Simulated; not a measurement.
# Ag2K4F8, PBEsol: a self-consistent calculation at fixed positions

Program: an electronic-structure code (development build), plane waves with its own PAW datasets. The cell is strained, with displaced atoms. It was generated, and needn't be a real material.

## Input

Lengths are in Å, energies in eV and positions fractional. Keys for the starting density, mixing and convergence are left out.

```yaml
crystal:
  lattice:
    - [6.270044, 0.030816, -0.014758]
    - [3.103538, -6.317893, -0.119989]
    - [0.015364, -0.114749, -6.549431]
  atoms:
    - { symbol: Ag, position: [0.513343, 0.006082, 0.488385] }
    - { symbol: Ag, position: [0.984455, 0.020808, 0.974023] }
    - { symbol: K, position: [0.141475, 0.701129, 0.487787] }
    - { symbol: K, position: [0.348558, 0.290961, 0.970085] }
    - { symbol: K, position: [0.886205, 0.268095, 0.520823] }
    - { symbol: K, position: [0.636117, 0.725883, 0.004962] }
    - { symbol: F, position: [0.665899, 0.658235, 0.446107] }
    - { symbol: F, position: [0.816897, 0.325497, 0.951747] }
    - { symbol: F, position: [0.299615, 0.312562, 0.561965] }
    - { symbol: F, position: [0.208863, 0.629297, 0.096768] }
    - { symbol: F, position: [0.274973, 0.945335, 0.756535] }
    - { symbol: F, position: [0.206822, 0.047336, 0.269583] }
    - { symbol: F, position: [0.714547, 0.027243, 0.243571] }
    - { symbol: F, position: [0.763492, 0.959682, 0.736803] }
kpoints:
  mp_grid: { grid: [3, 3, 3], shift: [0.0, 0.0, 0.5] }
magnetization:
  spin_polarized: false
scf:
  occupations: { method: fermi_dirac, width: 0.1068 }
  lower_state_search: "off"
hamiltonian:
  pseudopotentials: { kind: paw }
  xc: pbesol
basis:
  ecutwfc: 420
```

## Result

- Free energy: -27517.6150 eV per cell, -1965.5439 eV per atom (its zero depends on the PAW datasets)
- Energy extrapolated to zero smearing: -27517.5022 eV per cell
- Valence electrons: 130
- k-points at the start of the run: 14
- Spin: not polarised

Electrons near each atom are the smooth valence density's integral over a sphere (radii in Å: Ag 1.40, K 1.40, F 0.96). The spheres may overlap, only waves up to 11 Å⁻¹ are summed, and the values aren't ionic charges.

| Atom | Electrons |
|---|---|
| Ag 1 | 17.99 |
| Ag 2 | 18.00 |
| K 3 | 7.83 |
| K 4 | 7.87 |
| K 5 | 7.85 |
| K 6 | 7.83 |
| F 7 | 6.63 |
| F 8 | 6.70 |
| F 9 | 6.67 |
| F 10 | 6.63 |
| F 11 | 6.64 |
| F 12 | 6.62 |
| F 13 | 6.65 |
| F 14 | 6.65 |

Long-wave Fourier components of the smooth valence density, as its integral over the cell times exp(-iG·r), in electrons:

| h k l | d, Å | Re | Im |
|---|---|---|---|
| 0 0 1 | 6.546 | -1.68 | 1.53 |
| 0 1 0 | 6.330 | 39.5 | -3.77 |
| 1 0 0 | 5.641 | -0.06 | 0.76 |
| 1 1 0 | 5.596 | -1.87 | 0.41 |
| 0 1 1 | 4.633 | 3.04 | 0.92 |
| 0 1 -1 | 4.472 | -6.57 | -4.86 |
| 1 0 -1 | 4.297 | 22.3 | -0.94 |
| 1 1 1 | 4.296 | 29.7 | 1.21 |
| 1 0 1 | 4.250 | 20.2 | 4.46 |
| 1 1 -1 | 4.212 | 26.8 | -2.96 |
| 1 -1 0 | 3.517 | 1.11 | 10.2 |
| 1 2 0 | 3.485 | -1.54 | -0.24 |
| 0 0 2 | 3.273 | 39.5 | 5.11 |
| 0 2 0 | 3.165 | 15.7 | -6.24 |

This state isn't known to be the ground state.
